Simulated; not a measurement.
# N2GdCo2, PBE: a self-consistent calculation at fixed positions

Program: an electronic-structure code (development build), plane waves with its own PAW datasets. The cell is a known structure type with other elements put in, then strained and with its atoms displaced. It was generated, and needn't be a real material.

## Input

Lengths are in Å, energies in eV and positions fractional. Keys for the starting density, mixing and convergence are left out.

```yaml
crystal:
  lattice:
    - [0.014269, 3.775695, 0.026017]
    - [3.760764, 0.014269, -0.018279]
    - [1.912471, 1.859464, -5.054301]
  atoms:
    - { symbol: "N", position: [0.332829, 0.350584, 0.236189] }
    - { symbol: "N", position: [0.544496, 0.675779, 0.763686] }
    - { symbol: Gd, position: [0.019652, 0.003595, 0.998726] }
    - { symbol: Co, position: [0.741333, 0.245337, 0.488017] }
    - { symbol: Co, position: [0.248802, 0.696761, 0.539479] }
kpoints:
  mp_grid: { grid: [5, 5, 4], shift: [0.0, 0.0, 0.0] }
magnetization:
  spin_polarized: false
scf:
  occupations: { method: fermi_dirac }
  lower_state_search: "off"
hamiltonian:
  pseudopotentials: { kind: paw }
  xc: pbe
basis:
  ecutwfc: 420
```

## Result

- Free energy: -20343.7515 eV per cell, -4068.7503 eV per atom (its zero depends on the PAW datasets)
- Energy extrapolated to zero smearing: -20343.2697 eV per cell
- Valence electrons: 62
- k-points at the start of the run: 51
- Spin: not polarised

Electrons near each atom are the smooth valence density's integral over a sphere (radii in Å: N 1.02, Gd 1.40, Co 1.39). The spheres may overlap, only waves up to 11 Å⁻¹ are summed, and the values aren't ionic charges.

| Atom | Electrons |
|---|---|
| N 1 | 4.47 |
| N 2 | 4.56 |
| Gd 3 | 15.79 |
| Co 4 | 16.49 |
| Co 5 | 16.62 |

Long-wave Fourier components of the smooth valence density, as its integral over the cell times exp(-iG·r), in electrons:

| h k l | d, Å | Re | Im |
|---|---|---|---|
| 0 0 1 | 5.058 | -14.5 | 2.70 |
| 1 0 0 | 3.553 | 5.70 | -3.76 |
| 0 1 1 | 3.536 | 4.94 | 0.36 |
| 1 0 1 | 3.521 | 12.1 | -3.59 |
| 0 1 0 | 3.514 | 3.89 | -0.72 |
| 1 1 1 | 2.675 | -8.35 | -2.53 |
| 1 -1 0 | 2.654 | -8.47 | 5.09 |
| 1 0 -1 | 2.532 | 8.55 | -0.47 |
| 0 0 2 | 2.529 | 24.6 | -3.61 |
| 0 1 2 | 2.523 | 14.8 | -0.15 |
| 0 1 -1 | 2.498 | 20.0 | 1.28 |
| 1 0 2 | 2.498 | 4.46 | 1.50 |
| 1 1 0 | 2.367 | 28.8 | 3.14 |
| 1 -1 -1 | 2.367 | 32.0 | -1.33 |

This state isn't known to be the ground state.
